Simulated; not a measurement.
# F6VHf, PBE +U: a self-consistent calculation at fixed positions

Program: an electronic-structure code (development build), plane waves with its own PAW datasets. The cell is strained, with displaced atoms. It was generated, and needn't be a real material.

## Input

Lengths are in Å, energies in eV and positions fractional. Keys for the starting density, mixing and convergence are left out.

```yaml
crystal:
  lattice:
    - [-0.002481, 3.931388, 3.927747]
    - [3.930256, 0.001844, 3.923422]
    - [3.930718, 3.927526, 0.001381]
  atoms:
    - { symbol: F, position: [0.253171, 0.287552, 0.732789] }
    - { symbol: F, position: [0.781363, 0.749918, 0.228107] }
    - { symbol: F, position: [0.774549, 0.24113, 0.239061] }
    - { symbol: F, position: [0.250826, 0.761484, 0.750717] }
    - { symbol: F, position: [0.220948, 0.749362, 0.281146] }
    - { symbol: F, position: [0.744566, 0.24986, 0.742732] }
    - { symbol: V, position: [0.505438, 0.554951, 0.476175] }
    - { symbol: Hf, position: [0.011173, 0.004589, 0.993425] }
kpoints:
  mp_grid: { grid: [4, 4, 4], shift: [0.5, 0.5, 0.0] }
magnetization:
  spin_polarized: true
scf:
  occupations: { method: fermi_dirac }
hamiltonian:
  pseudopotentials: { kind: paw }
  xc: pbe
  hubbard:
    projectors: all-electron-ortho-atomic
    sites: [{ species: V, l: d, u_eff: 4.07 }]
basis:
  ecutwfc: 420
```

## Result

- Free energy: -23491.1788 eV per cell, -2936.3973 eV per atom (its zero depends on the PAW datasets)
- Energy extrapolated to zero smearing: -23491.1788 eV per cell
- Valence electrons: 81
- k-points at the start of the run: 32
- Spin: collinear
- Total spin moment of the cell: about 3.0 μB

Electrons near each atom are the smooth valence density's integral over a sphere (radii in Å: F 0.96, V 1.40, Hf 1.40). The spheres may overlap, only waves up to 11 Å⁻¹ are summed, and the values aren't ionic charges. The spin moments are the program's own, from other spheres that don't overlap.

| Atom | Electrons | Spin moment, μB |
|---|---|---|
| F 1 | 6.76 | 0.01 |
| F 2 | 6.87 | 0.01 |
| F 3 | 6.81 | 0.00 |
| F 4 | 6.85 | 0.01 |
| F 5 | 6.82 | 0.01 |
| F 6 | 6.78 | 0.01 |
| V 7 | 12.91 | 2.04 |
| Hf 8 | 24.89 | 0.01 |

Eigenvalues of the Hubbard occupation matrices (spin up; spin down):

- V 7 3d: 0.11 0.12 0.98 0.99 0.99; 0.03 0.04 0.04 0.10 0.11

Long-wave Fourier components of the smooth valence density, as its integral over the cell times exp(-iG·r), in electrons:

| h k l | d, Å | Re | Im |
|---|---|---|---|
| 1 0 0 | 4.540 | 13.7 | -1.22 |
| 1 1 1 | 4.536 | 10.1 | 1.11 |
| 0 0 1 | 4.534 | 9.91 | -0.47 |
| 0 1 0 | 4.534 | 10.6 | 2.95 |
| 0 1 1 | 3.932 | 41.5 | -2.77 |
| 1 0 1 | 3.929 | 41.7 | -0.27 |
| 1 1 0 | 3.925 | 41.2 | -2.50 |
| 1 -1 0 | 2.780 | 13.5 | 1.51 |
| 1 0 -1 | 2.779 | 13.8 | 2.17 |
| 2 1 1 | 2.779 | 13.7 | -4.92 |
| 1 1 2 | 2.778 | 14.0 | -0.05 |
| 1 2 1 | 2.777 | 12.9 | -2.42 |
| 0 1 -1 | 2.775 | 13.3 | -3.68 |
| 1 -1 -1 | 2.372 | 9.74 | -2.06 |

This state isn't known to be the ground state.
